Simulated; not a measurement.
# Se2F4Cl6, a composed functional: a self-consistent calculation at fixed positions

Program: an electronic-structure code (development build), plane waves with its own PAW datasets. The cell is a known structure type with other elements put in, then strained and with its atoms displaced. It was generated, and needn't be a real material.

## Input

Lengths are in Å, energies in eV and positions fractional. Keys for the starting density, mixing and convergence are left out.

```yaml
crystal:
  lattice:
    - [5.547387, 4.81925, 0.071937]
    - [5.386541, -4.629827, 0.15832]
    - [0.695974, 0.07126, -5.931118]
  atoms:
    - { symbol: Se, position: [0.236006, 0.234557, 0.389868] }
    - { symbol: Se, position: [0.761998, 0.763453, 0.614171] }
    - { symbol: F, position: [0.793921, 0.407931, 0.169922] }
    - { symbol: F, position: [0.589801, 0.203679, 0.83116] }
    - { symbol: F, position: [0.204213, 0.590985, 0.833795] }
    - { symbol: F, position: [0.412375, 0.794891, 0.170527] }
    - { symbol: Cl, position: [0.100526, 0.107855, 0.168979] }
    - { symbol: Cl, position: [0.890287, 0.893714, 0.824038] }
    - { symbol: Cl, position: [0.899582, 0.201122, 0.087739] }
    - { symbol: Cl, position: [0.789155, 0.099173, 0.914978] }
    - { symbol: Cl, position: [0.105982, 0.79444, 0.913742] }
    - { symbol: Cl, position: [0.210119, 0.892085, 0.083386] }
kpoints:
  mp_grid: { grid: [3, 3, 3], shift: [0.5, 0.5, 0.0] }
magnetization:
  spin_polarized: false
scf:
  occupations: { method: fermi_dirac }
  lower_state_search: "off"
hamiltonian:
  pseudopotentials: { kind: paw }
  xc: { exchange: pbe, correlation: lda }
basis:
  ecutwfc: 420
```

## Result

- Free energy: -20818.5701 eV per cell, -1734.8808 eV per atom (its zero depends on the PAW datasets)
- Energy extrapolated to zero smearing: -20818.4360 eV per cell
- Valence electrons: 102
- k-points at the start of the run: 14
- Spin: not polarised

Electrons near each atom are the smooth valence density's integral over a sphere (radii in Å: Se 1.40, F 0.96, Cl 1.28). The spheres may overlap, only waves up to 11 Å⁻¹ are summed, and the values aren't ionic charges.

| Atom | Electrons |
|---|---|
| Se 1 | 15.11 |
| Se 2 | 15.22 |
| F 3 | 6.79 |
| F 4 | 6.77 |
| F 5 | 6.82 |
| F 6 | 6.76 |
| Cl 7 | 8.21 |
| Cl 8 | 8.16 |
| Cl 9 | 8.70 |
| Cl 10 | 8.62 |
| Cl 11 | 8.68 |
| Cl 12 | 8.57 |

Long-wave Fourier components of the smooth valence density, as its integral over the cell times exp(-iG·r), in electrons:

| h k l | d, Å | Re | Im |
|---|---|---|---|
| 1 0 0 | 7.248 | 16.8 | 0.23 |
| 0 1 0 | 7.022 | 17.5 | 0.22 |
| 0 0 1 | 5.944 | 16.0 | 0.25 |
| 1 1 0 | 5.441 | -0.30 | -0.08 |
| 1 0 1 | 4.784 | -12.3 | -0.11 |
| 1 -1 0 | 4.722 | 10.7 | 0.61 |
| 0 1 1 | 4.645 | -12.3 | 0.49 |
| 0 1 -1 | 4.436 | 27.2 | 0.17 |
| 1 0 -1 | 4.429 | 26.7 | 0.16 |
| 1 1 1 | 4.218 | -0.76 | -0.15 |
| 1 1 -1 | 3.836 | 71.0 | 1.04 |
| 1 -1 1 | 3.733 | -28.2 | 0.64 |
| 1 -1 -1 | 3.662 | -28.5 | 0.04 |
| 2 0 0 | 3.624 | -31.3 | -0.46 |

This state isn't known to be the ground state.
